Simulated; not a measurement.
# Sm2S2, PBE: a self-consistent calculation at fixed positions

Program: an electronic-structure code (development build), plane waves with its own PAW datasets. The cell matches entry 1537773 of the Crystallography Open Database, at 1.012 times its volume per atom.

## Input

Lengths are in Å, energies in eV and positions fractional. Keys for the starting density, mixing and convergence are left out.

```yaml
crystal:
  lattice:
    - [2.86125175, 2.86125175, 5.72250351]
    - [5.72250351, 2.86125175, 2.86125175]
    - [2.86125175, 5.72250351, 2.86125175]
  symmetry: { detect: false, time_reversal: true }
  atoms:
    - { symbol: Sm, position: [0.25, 0.25, 0.25], spin: 5.0 }
    - { symbol: Sm, position: [0.75, 0.75, 0.75], spin: -5.0 }
    - { symbol: S, position: [0.0, 0.0, 0.0] }
    - { symbol: S, position: [0.5, 0.5, 0.5] }
kpoints:
  mp_grid: { grid: [5, 5, 5], shift: [0.0, 0.0, 0.0] }
magnetization:
  spin_polarized: true
scf:
  occupations: { method: fermi_dirac }
  lower_state_search: standard
hamiltonian:
  pseudopotentials: { kind: paw }
  xc: pbe
basis:
  ecutwfc: 420
```

## Result

- Free energy: -18302.0301 eV per cell, -4575.5075 eV per atom (its zero depends on the PAW datasets)
- Energy extrapolated to zero smearing: -18301.8022 eV per cell
- Valence electrons: 44
- k-points at the start of the run: 63
- Spin: collinear
- Total spin moment of the cell: about -11.8 μB

Electrons near each atom are the smooth valence density's integral over a sphere (radii in Å: Sm 1.40, S 1.32). The spheres may overlap, only waves up to 11 Å⁻¹ are summed, and the values aren't ionic charges. The spin moments are the program's own, from other spheres that don't overlap.

| Atom | Electrons | Spin moment, μB |
|---|---|---|
| Sm 1 | 13.80 | -5.59 |
| Sm 2 | 13.80 | -5.59 |
| S 3 | 5.45 | 0.06 |
| S 4 | 5.45 | 0.06 |

Long-wave Fourier components of the smooth valence density, as its integral over the cell times exp(-iG·r), in electrons:

| h k l | d, Å | Re | Im |
|---|---|---|---|
| 0 1 1 | 3.304 | -12.9 | 0.00 |
| 1 0 1 | 3.304 | -12.9 | 0.00 |
| 1 1 0 | 3.304 | -12.9 | 0.00 |
| 2 2 2 | 3.304 | -12.9 | 0.00 |
| 1 1 2 | 2.861 | 21.7 | 0.00 |
| 2 1 1 | 2.861 | 21.7 | 0.00 |
| 1 2 1 | 2.861 | 21.7 | 0.00 |
| 1 0 -1 | 2.023 | 12.2 | 0.00 |
| 0 1 -1 | 2.023 | 12.2 | 0.00 |
| 1 -1 0 | 2.023 | 12.2 | 0.00 |
| 3 2 3 | 2.023 | 12.2 | 0.00 |
| 3 3 2 | 2.023 | 12.2 | 0.00 |
| 2 3 3 | 2.023 | 12.2 | 0.00 |
| 0 0 2 | 1.725 | -7.22 | 0.00 |

This state isn't known to be the ground state. An open f shell has many self-consistent states, and a run often ends in a higher one.
